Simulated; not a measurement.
# Ni2GeMn, LDA: a self-consistent calculation at fixed positions

Program: an electronic-structure code (development build), plane waves with its own PAW datasets. The cell is a known structure type with other elements put in, then strained and with its atoms displaced. It was generated, and needn't be a real material.

## Input

Lengths are in Å, energies in eV and positions fractional. Keys for the starting density, mixing and convergence are left out.

```yaml
crystal:
  lattice:
    - [0.037247, 2.910169, 2.884711]
    - [2.909772, 0.008781, 2.913177]
    - [2.890769, 2.919633, 0.027784]
  atoms:
    - { symbol: Ni, position: [0.153481, 0.226787, 0.277661] }
    - { symbol: Ni, position: [0.724768, 0.714486, 0.744024] }
    - { symbol: Ge, position: [0.481313, 0.521231, 0.505974] }
    - { symbol: Mn, position: [0.939407, 0.018179, 0.06736] }
kpoints:
  mp_grid: { grid: [5, 5, 5], shift: [0.5, 0.0, 0.5] }
magnetization:
  spin_polarized: false
scf:
  occupations: { method: fermi_dirac }
  lower_state_search: "off"
hamiltonian:
  pseudopotentials: { kind: paw }
  xc: lda
basis:
  ecutwfc: 420
```

## Result

- Free energy: -19602.9025 eV per cell, -4900.7256 eV per atom (its zero depends on the PAW datasets)
- Energy extrapolated to zero smearing: -19602.7812 eV per cell
- Valence electrons: 65
- k-points at the start of the run: 63
- Spin: not polarised

Electrons near each atom are the smooth valence density's integral over a sphere (radii in Å: Ni 1.38, Ge 1.40, Mn 1.40). The spheres may overlap, only waves up to 11 Å⁻¹ are summed, and the values aren't ionic charges.

| Atom | Electrons |
|---|---|
| Ni 1 | 18.11 |
| Ni 2 | 18.04 |
| Ge 3 | 13.35 |
| Mn 4 | 14.89 |

Long-wave Fourier components of the smooth valence density, as the integral over the cell of the density times exp(-iG·r), in electrons:

| h k l | d, Å | Re | Im |
|---|---|---|---|
| 1 1 1 | 3.368 | -1.27 | -2.29 |
| 0 1 0 | 3.355 | -0.22 | -0.11 |
| 0 0 1 | 3.325 | -3.15 | -3.97 |
| 1 0 0 | 3.311 | 6.00 | 5.30 |
| 1 0 1 | 2.910 | -5.67 | -7.98 |
| 1 1 0 | 2.885 | -2.89 | -11.7 |
| 0 1 1 | 2.881 | -8.26 | -9.97 |
| 1 2 1 | 2.059 | 31.3 | 10.1 |
| 1 1 2 | 2.054 | 33.2 | 4.06 |
| 0 1 -1 | 2.049 | 35.3 | 6.94 |
| 2 1 1 | 2.049 | 27.7 | 17.9 |
| 1 -1 0 | 2.041 | 34.0 | 9.48 |
| 1 0 -1 | 2.019 | 30.4 | 15.2 |
| 2 1 2 | 1.758 | 2.35 | 1.20 |

This state isn't known to be the ground state. Spin polarisation was switched off, and a magnetic state may lie much lower.
